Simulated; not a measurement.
# GdPbAu, PBE0: a self-consistent calculation at fixed positions

Program: an electronic-structure code (development build), plane waves with its own PAW datasets. The cell matches entry 1510160 of the Crystallography Open Database, at 1.009 times its volume per atom.

## Input

Lengths are in Å, energies in eV and positions fractional. Keys for the starting density, mixing and convergence are left out.

```yaml
crystal:
  lattice:
    - [0.0, 3.398038, 3.398038]
    - [3.398038, 0.0, 3.398038]
    - [3.398038, 3.398038, 0.0]
  atoms:
    - { symbol: Gd, position: [0.5, 0.5, 0.5], spin: 4.9 }
    - { symbol: Pb, position: [0.0, 0.0, 0.0] }
    - { symbol: Au, position: [0.25, 0.25, 0.25] }
  symmetry: { detect: false, time_reversal: true }
kpoints:
  mp_grid: { grid: [3, 3, 3], shift: [0, 0, 0] }
magnetization:
  spin_polarized: true
scf:
  occupations: { method: fermi_dirac }
hamiltonian:
  pseudopotentials: { kind: paw }
  xc: pbe0
basis:
  ecutwfc: 420
```

## Result

The hybrid ran on the mesh above. Its free energy and density were then corrected to a 5×5×5 mesh, by adding the change that a PBE run showed between the two meshes.

- Free energy: -34391.8608 eV per cell, -11463.9536 eV per atom (its zero depends on the PAW datasets)
- Valence electrons: 51
- k-points at the start of the run: 14
- Spin: collinear
- Total spin moment of the cell: about 7.1 μB

Electrons near each atom are the smooth valence density's integral over a sphere (radii in Å: Gd 1.40, Pb 1.40, Au 1.40). The spheres may overlap, only waves up to 11 Å⁻¹ are summed, and the values aren't ionic charges. The spin moments are the program's own, from other spheres that don't overlap.

| Atom | Electrons | Spin moment, μB |
|---|---|---|
| Gd 1 | 15.64 | 7.09 |
| Pb 2 | 12.14 | -0.04 |
| Au 3 | 18.02 | -0.03 |

Long-wave Fourier components of the smooth valence density, as the integral over the cell of the density times exp(-iG·r), in electrons:

| h k l | d, Å | Re | Im |
|---|---|---|---|
| 0 1 0 | 3.924 | -3.06 | -14.2 |
| 1 0 0 | 3.924 | -3.06 | -14.2 |
| 0 0 1 | 3.924 | -3.06 | -14.2 |
| 1 1 1 | 3.924 | -3.06 | 14.2 |
| 0 1 1 | 3.398 | 6.90 | 0.00 |
| 1 0 1 | 3.398 | 6.90 | 0.00 |
| 1 1 0 | 3.398 | 6.91 | 0.00 |
| 1 -1 0 | 2.403 | 23.1 | 0.00 |
| 0 1 -1 | 2.403 | 23.1 | 0.00 |
| 1 0 -1 | 2.403 | 23.1 | 0.00 |
| 1 2 1 | 2.403 | 23.1 | 0.00 |
| 2 1 1 | 2.403 | 23.1 | 0.00 |
| 1 1 2 | 2.403 | 23.1 | 0.00 |
| 0 2 1 | 2.049 | -2.33 | 7.21 |

This state isn't known to be the ground state. The atoms' spin moments are those before the correction to the finer mesh.
